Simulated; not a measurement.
# Bi2Sb2O8, r2SCAN: a self-consistent calculation at fixed positions

Program: an electronic-structure code (development build), plane waves with its own PAW datasets. The cell is strained, with displaced atoms. It was generated, and needn't be a real material.

## Input

Lengths are in Å, energies in eV and positions fractional. Keys for the starting density, mixing and convergence are left out.

```yaml
crystal:
  lattice:
    - [-0.101966, 4.94354, -0.096757]
    - [5.435393, -0.113951, -0.081152]
    - [-1.546448, 2.620001, -5.912859]
  atoms:
    - { symbol: Bi, position: [0.761401, 0.752328, 0.500193] }
    - { symbol: Bi, position: [0.237259, 0.249576, 0.505456] }
    - { symbol: Sb, position: [0.001622, 0.001487, 0.998195] }
    - { symbol: Sb, position: [0.500043, 0.49604, 0.995279] }
    - { symbol: O, position: [0.989232, 0.963639, 0.691407] }
    - { symbol: O, position: [0.188819, 0.535367, 0.302711] }
    - { symbol: O, position: [0.008376, 0.034944, 0.30941] }
    - { symbol: O, position: [0.808664, 0.460925, 0.688609] }
    - { symbol: O, position: [0.350834, 0.17338, 0.864869] }
    - { symbol: O, position: [0.735349, 0.330762, 0.11865] }
    - { symbol: O, position: [0.648016, 0.825142, 0.127551] }
    - { symbol: O, position: [0.272288, 0.673626, 0.868215] }
kpoints:
  mp_grid: { grid: [4, 4, 3], shift: [0.0, 0.0, 0.0] }
magnetization:
  spin_polarized: false
scf:
  occupations: { method: gaussian, width: 0.1733 }
  lower_state_search: "off"
hamiltonian:
  pseudopotentials: { kind: paw }
  xc: r2scan
basis:
  ecutwfc: 500
```

## Result

- Free energy: -42365.9945 eV per cell, -3530.4995 eV per atom (its zero depends on the PAW datasets)
- Energy extrapolated to zero smearing: -42365.9945 eV per cell
- Valence electrons: 108
- k-points at the start of the run: 26
- Spin: not polarised

Electrons near each atom are the smooth valence density's integral over a sphere (radii in Å: Bi 1.40, Sb 1.40, O 0.95). The spheres may overlap, only waves up to 11 Å⁻¹ are summed, and the values aren't ionic charges.

| Atom | Electrons |
|---|---|
| Bi 1 | 12.71 |
| Bi 2 | 12.68 |
| Sb 3 | 13.79 |
| Sb 4 | 13.74 |
| O 5 | 5.79 |
| O 6 | 5.78 |
| O 7 | 5.77 |
| O 8 | 5.80 |
| O 9 | 5.82 |
| O 10 | 5.74 |
| O 11 | 5.78 |
| O 12 | 5.73 |

Long-wave Fourier components of the smooth valence density, as the integral over the cell of the density times exp(-iG·r), in electrons:

| h k l | d, Å | Re | Im |
|---|---|---|---|
| 0 0 1 | 5.883 | 8.19 | 1.32 |
| 0 1 0 | 5.285 | 0.03 | -0.37 |
| 1 0 1 | 4.619 | -7.73 | -0.53 |
| 1 0 0 | 4.489 | 8.52 | 0.03 |
| 0 1 -1 | 4.481 | -1.32 | -0.31 |
| 1 -1 1 | 3.705 | 8.61 | 0.43 |
| 0 1 1 | 3.545 | 0.20 | -0.30 |
| 1 1 0 | 3.528 | 8.87 | -0.26 |
| 1 -1 0 | 3.324 | 36.1 | 0.07 |
| 1 1 1 | 3.288 | 35.2 | 0.25 |
| 1 0 2 | 3.133 | 14.3 | 0.71 |
| 1 0 -1 | 3.013 | -13.4 | 0.54 |
| 1 -1 2 | 2.975 | 26.7 | 0.06 |
| 0 0 2 | 2.941 | 18.3 | -0.20 |

This state isn't known to be the ground state.
